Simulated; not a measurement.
# Pt2PrBrF4, a composed functional: a self-consistent calculation at fixed positions

Program: an electronic-structure code (development build), plane waves with its own PAW datasets. The cell is a known structure type with other elements put in, then strained and with its atoms displaced. It was generated, and needn't be a real material.

## Input

Lengths are in Å, energies in eV and positions fractional. Keys for the starting density, mixing and convergence are left out.

```yaml
crystal:
  lattice:
    - [3.83182, 0.013977, 0.127435]
    - [0.013977, 3.601983, 0.014826]
    - [0.298757, 0.034758, 8.516124]
  atoms:
    - { symbol: Pt, position: [0.524598, 0.452991, 0.71803] }
    - { symbol: Pt, position: [0.474841, 0.523367, 0.271539] }
    - { symbol: Pr, position: [0.026536, 0.011848, 0.992133] }
    - { symbol: Br, position: [0.989689, 0.063231, 0.496261] }
    - { symbol: F, position: [0.462745, 0.014089, 0.850087] }
    - { symbol: F, position: [0.973987, 0.454929, 0.843595] }
    - { symbol: F, position: [0.478192, 0.969927, 0.168264] }
    - { symbol: F, position: [0.985889, 0.479962, 0.183632] }
kpoints:
  mp_grid: { grid: [5, 5, 2], shift: [0.5, 0.0, 0.5] }
magnetization:
  spin_polarized: false
scf:
  occupations: { method: cold, width: 0.0731 }
  lower_state_search: "off"
hamiltonian:
  pseudopotentials: { kind: paw }
  xc: { exchange: { pbe: 0.83, rpbe: 0.17 }, correlation: pbe }
basis:
  ecutwfc: 420
```

## Result

- Free energy: -37998.8925 eV per cell, -4749.8616 eV per atom (its zero depends on the PAW datasets)
- Energy extrapolated to zero smearing: -37998.8846 eV per cell
- Valence electrons: 84
- k-points at the start of the run: 25
- Spin: not polarised

Electrons near each atom are the smooth valence density's integral over a sphere (radii in Å: Pt 1.40, Pr 1.40, Br 1.40, F 0.96). The spheres may overlap, only waves up to 11 Å⁻¹ are summed, and the values aren't ionic charges.

| Atom | Electrons |
|---|---|
| Pt 1 | 17.05 |
| Pt 2 | 17.32 |
| Pr 3 | 10.85 |
| Br 4 | 5.96 |
| F 5 | 6.90 |
| F 6 | 6.84 |
| F 7 | 6.89 |
| F 8 | 6.80 |

Long-wave Fourier components of the smooth valence density, as its integral over the cell times exp(-iG·r), in electrons:

| h k l | d, Å | Re | Im |
|---|---|---|---|
| 0 0 1 | 8.501 | 13.2 | -0.72 |
| 0 0 2 | 4.251 | -24.8 | 0.96 |
| 1 0 0 | 3.825 | -14.2 | -1.76 |
| 0 1 0 | 3.602 | -13.9 | -5.60 |
| 1 0 1 | 3.581 | 3.01 | -1.76 |
| 1 0 -1 | 3.402 | 9.95 | -2.17 |
| 0 1 1 | 3.326 | 15.0 | 1.33 |
| 0 1 -1 | 3.307 | 0.78 | -0.75 |
| 1 0 2 | 2.945 | 28.1 | 1.96 |
| 0 0 3 | 2.834 | -7.78 | 5.92 |
| 0 1 2 | 2.759 | 27.3 | 2.11 |
| 1 0 -2 | 2.752 | 23.5 | -2.86 |
| 0 1 -2 | 2.737 | 26.0 | -0.82 |
| 1 1 0 | 2.632 | 6.47 | -5.93 |

This state isn't known to be the ground state.
